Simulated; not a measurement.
# MnSb2O6, a composed functional: a self-consistent calculation at fixed positions

Program: an electronic-structure code (development build), plane waves with its own PAW datasets. The cell is a slab in vacuum. It was generated, and needn't be a real material.

## Input

Lengths are in Å, energies in eV and positions fractional. Keys for the starting density, mixing and convergence are left out.

```yaml
crystal:
  lattice:
    - [4.706621, 0.0, 0.0]
    - [0.005412, 5.245801, 0.0]
    - [0.0, 0.0, 20.02046444]
  atoms:
    - { symbol: Mn, position: [0.99638, 0.571507, 0.57146906], spin: 4.5 }
    - { symbol: Sb, position: [0.502362, 0.069396, 0.498592] }
    - { symbol: Sb, position: [0.517099, 0.605087, 0.42696095] }
    - { symbol: O, position: [0.262572, 0.925504, 0.57543443] }
    - { symbol: O, position: [0.281613, 0.885031, 0.42526939] }
    - { symbol: O, position: [0.277776, 0.390431, 0.49299926] }
    - { symbol: O, position: [0.752094, 0.749301, 0.48924534] }
    - { symbol: O, position: [0.735911, 0.228028, 0.57114359] }
    - { symbol: O, position: [0.744816, 0.256686, 0.42456558] }
kpoints:
  mp_grid: { grid: [4, 4, 1], shift: [0.0, 0.0, 0.0] }
magnetization:
  spin_polarized: true
scf:
  occupations: { method: fermi_dirac }
hamiltonian:
  pseudopotentials: { kind: paw }
  xc: { exchange: r2scan, correlation: pbesol }
efield:
  axis: 3
  dipole_correction: true
  amplitude: -0.237
basis:
  ecutwfc: 500
```

## Result

- Free energy: -20336.7747 eV per cell, -2259.6416 eV per atom (its zero depends on the PAW datasets)
- Energy extrapolated to zero smearing: -20336.7211 eV per cell
- Valence electrons: 81
- k-points at the start of the run: 10
- Spin: collinear
- Total spin moment of the cell: about 5.0 μB

Electrons near each atom are the smooth valence density's integral over a sphere (radii in Å: Mn 1.40, Sb 1.40, O 0.95). The spheres may overlap, only waves up to 11 Å⁻¹ are summed, and the values aren't ionic charges. The spin moments are the program's own, from other spheres that don't overlap.

| Atom | Electrons | Spin moment, μB |
|---|---|---|
| Mn 1 | 13.63 | 4.16 |
| Sb 2 | 13.58 | 0.01 |
| Sb 3 | 13.86 | 0.04 |
| O 4 | 5.56 | -0.24 |
| O 5 | 5.79 | 0.13 |
| O 6 | 5.76 | 0.00 |
| O 7 | 5.87 | 0.02 |
| O 8 | 5.59 | -0.26 |
| O 9 | 5.59 | 0.27 |

Long-wave Fourier components of the smooth valence density, as its integral over the cell times exp(-iG·r), in electrons:

| h k l | d, Å | Re | Im |
|---|---|---|---|
| 0 0 1 | 20.020 | -74.6 | -0.97 |
| 0 0 2 | 10.010 | 57.2 | 1.59 |
| 0 0 3 | 6.673 | -33.6 | -1.75 |
| 0 1 0 | 5.246 | -4.50 | 4.72 |
| 0 1 1 | 5.074 | 4.87 | -3.74 |
| 0 1 -1 | 5.074 | 2.17 | -4.09 |
| 0 0 4 | 5.005 | 10.1 | 1.62 |
| 1 0 0 | 4.707 | -13.4 | 1.84 |
| 0 1 2 | 4.646 | -3.22 | 1.58 |
| 0 1 -2 | 4.646 | 1.52 | 1.91 |
| 1 0 1 | 4.582 | 13.8 | 8.77 |
| 1 0 -1 | 4.582 | 12.2 | -12.2 |
| 1 0 2 | 4.259 | -13.3 | -17.0 |
| 1 0 -2 | 4.259 | -10.7 | 19.7 |

This state isn't known to be the ground state.
